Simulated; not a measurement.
# Ba2C2Ag2, PBE: a self-consistent calculation at fixed positions

Program: an electronic-structure code (development build), plane waves with its own PAW datasets. The cell is a known structure type with other elements put in, at an estimated volume. It was generated, and needn't be a real material.

## Input

Lengths are in Å, energies in eV and positions fractional. Keys for the starting density, mixing and convergence are left out.

```yaml
crystal:
  lattice:
    - [2.113974, 3.661511, 0.0]
    - [-2.113974, 3.661511, 0.0]
    - [0.0, 0.0, 8.301675]
  atoms:
    - { symbol: Ba, position: [0.0, 0.0, 0.0] }
    - { symbol: Ba, position: [0.0, 0.0, 0.5] }
    - { symbol: C, position: [0.3333, 0.3334, 0.25] }
    - { symbol: C, position: [0.6666, 0.6667, 0.75] }
    - { symbol: Ag, position: [0.3333, 0.3334, 0.75] }
    - { symbol: Ag, position: [0.6666, 0.6667, 0.25] }
kpoints:
  mp_grid: { grid: [5, 5, 2], shift: [0.0, 0.0, 0.0] }
magnetization:
  spin_polarized: false
scf:
  occupations: { method: fermi_dirac }
  lower_state_search: "off"
hamiltonian:
  pseudopotentials: { kind: paw }
  xc: pbe
basis:
  ecutwfc: 420
```

## Result

- Free energy: -27577.1233 eV per cell, -4596.1872 eV per atom (its zero depends on the PAW datasets)
- Energy extrapolated to zero smearing: -27577.0281 eV per cell
- Valence electrons: 66
- k-points at the start of the run: 18
- Spin: not polarised

Electrons near each atom are the smooth valence density's integral over a sphere (radii in Å: Ba 1.40, C 1.06, Ag 1.40). The spheres may overlap, only waves up to 11 Å⁻¹ are summed, and the values aren't ionic charges.

| Atom | Electrons |
|---|---|
| Ba 1 | 7.42 |
| Ba 2 | 7.42 |
| C 3 | 3.30 |
| C 4 | 3.30 |
| Ag 5 | 18.12 |
| Ag 6 | 18.12 |

Long-wave Fourier components of the smooth valence density, as its integral over the cell times exp(-iG·r), in electrons:

| h k l | d, Å | Re | Im |
|---|---|---|---|
| 0 0 2 | 4.151 | -25.6 | 0.00 |
| 1 1 0 | 3.662 | -7.75 | 0.00 |
| 0 1 0 | 3.662 | -7.76 | 0.01 |
| 1 0 0 | 3.662 | -7.76 | -0.01 |
| 1 1 1 | 3.350 | -18.9 | 0.00 |
| 1 1 -1 | 3.350 | 18.9 | 0.00 |
| 0 1 1 | 3.350 | 18.9 | -0.01 |
| 0 1 -1 | 3.350 | -18.9 | 0.01 |
| 1 0 1 | 3.350 | 18.9 | 0.01 |
| 1 0 -1 | 3.350 | -18.9 | -0.01 |
| 1 1 2 | 2.746 | 19.5 | 0.00 |
| 1 1 -2 | 2.746 | 19.5 | 0.00 |
| 0 1 2 | 2.746 | 19.6 | 0.00 |
| 0 1 -2 | 2.746 | 19.6 | 0.00 |

This state isn't known to be the ground state.
